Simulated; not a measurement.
# IrF6Tl2Ca, r2SCAN: a self-consistent calculation at fixed positions

Program: an electronic-structure code (development build), plane waves with its own PAW datasets. The cell is a known structure type with other elements put in, at an estimated volume. It was generated, and needn't be a real material.

## Input

Lengths are in Å, energies in eV and positions fractional. Keys for the starting density, mixing and convergence are left out.

```yaml
crystal:
  lattice:
    - [0.0, 4.256667, 4.256667]
    - [4.256667, 0.0, 4.256667]
    - [4.256667, 4.256667, 0.0]
  atoms:
    - { symbol: Ir, position: [0.5, 0.5, 0.5] }
    - { symbol: F, position: [0.7326, 0.2674, 0.2674] }
    - { symbol: F, position: [0.2674, 0.7326, 0.2674] }
    - { symbol: F, position: [0.2674, 0.7326, 0.7326] }
    - { symbol: F, position: [0.7326, 0.2674, 0.7326] }
    - { symbol: F, position: [0.2674, 0.2674, 0.7326] }
    - { symbol: F, position: [0.7326, 0.7326, 0.2674] }
    - { symbol: Tl, position: [0.25, 0.25, 0.25] }
    - { symbol: Tl, position: [0.75, 0.75, 0.75] }
    - { symbol: Ca, position: [0.0, 0.0, 0.0] }
kpoints:
  mp_grid: { grid: [4, 4, 4], shift: [0.0, 0.0, 0.0] }
magnetization:
  spin_polarized: false
scf:
  occupations: { method: fermi_dirac }
  lower_state_search: "off"
hamiltonian:
  pseudopotentials: { kind: paw }
  xc: r2scan
basis:
  ecutwfc: 500
```

## Result

- Free energy: -41549.9217 eV per cell, -4154.9922 eV per atom (its zero depends on the PAW datasets)
- Energy extrapolated to zero smearing: -41549.8853 eV per cell
- Valence electrons: 95
- k-points at the start of the run: 8
- Spin: not polarised

Electrons near each atom are the smooth valence density's integral over a sphere (radii in Å: Ir 1.40, F 0.96, Tl 1.40, Ca 1.40). The spheres may overlap, only waves up to 11 Å⁻¹ are summed, and the values aren't ionic charges.

| Atom | Electrons |
|---|---|
| Ir 1 | 16.46 |
| F 2 | 6.77 |
| F 3 | 6.77 |
| F 4 | 6.77 |
| F 5 | 6.77 |
| F 6 | 6.77 |
| F 7 | 6.77 |
| Tl 8 | 11.16 |
| Tl 9 | 11.16 |
| Ca 10 | 8.52 |

Long-wave Fourier components of the smooth valence density, as its integral over the cell times exp(-iG·r), in electrons:

| h k l | d, Å | Re | Im |
|---|---|---|---|
| 0 0 1 | 4.915 | -10.2 | 0.00 |
| 0 1 0 | 4.915 | -10.2 | 0.00 |
| 1 0 0 | 4.915 | -10.2 | 0.00 |
| 1 1 1 | 4.915 | -10.2 | 0.00 |
| 0 1 1 | 4.257 | 14.1 | 0.00 |
| 1 0 1 | 4.257 | 14.1 | 0.00 |
| 1 1 0 | 4.257 | 14.1 | 0.00 |
| 0 1 -1 | 3.010 | 18.9 | 0.00 |
| 1 0 -1 | 3.010 | 18.9 | 0.00 |
| 1 1 2 | 3.010 | 18.9 | 0.00 |
| 1 2 1 | 3.010 | 18.9 | 0.00 |
| 1 -1 0 | 3.010 | 18.9 | 0.00 |
| 2 1 1 | 3.010 | 18.9 | 0.00 |
| 0 1 2 | 2.567 | -2.47 | 0.00 |

This state isn't known to be the ground state.
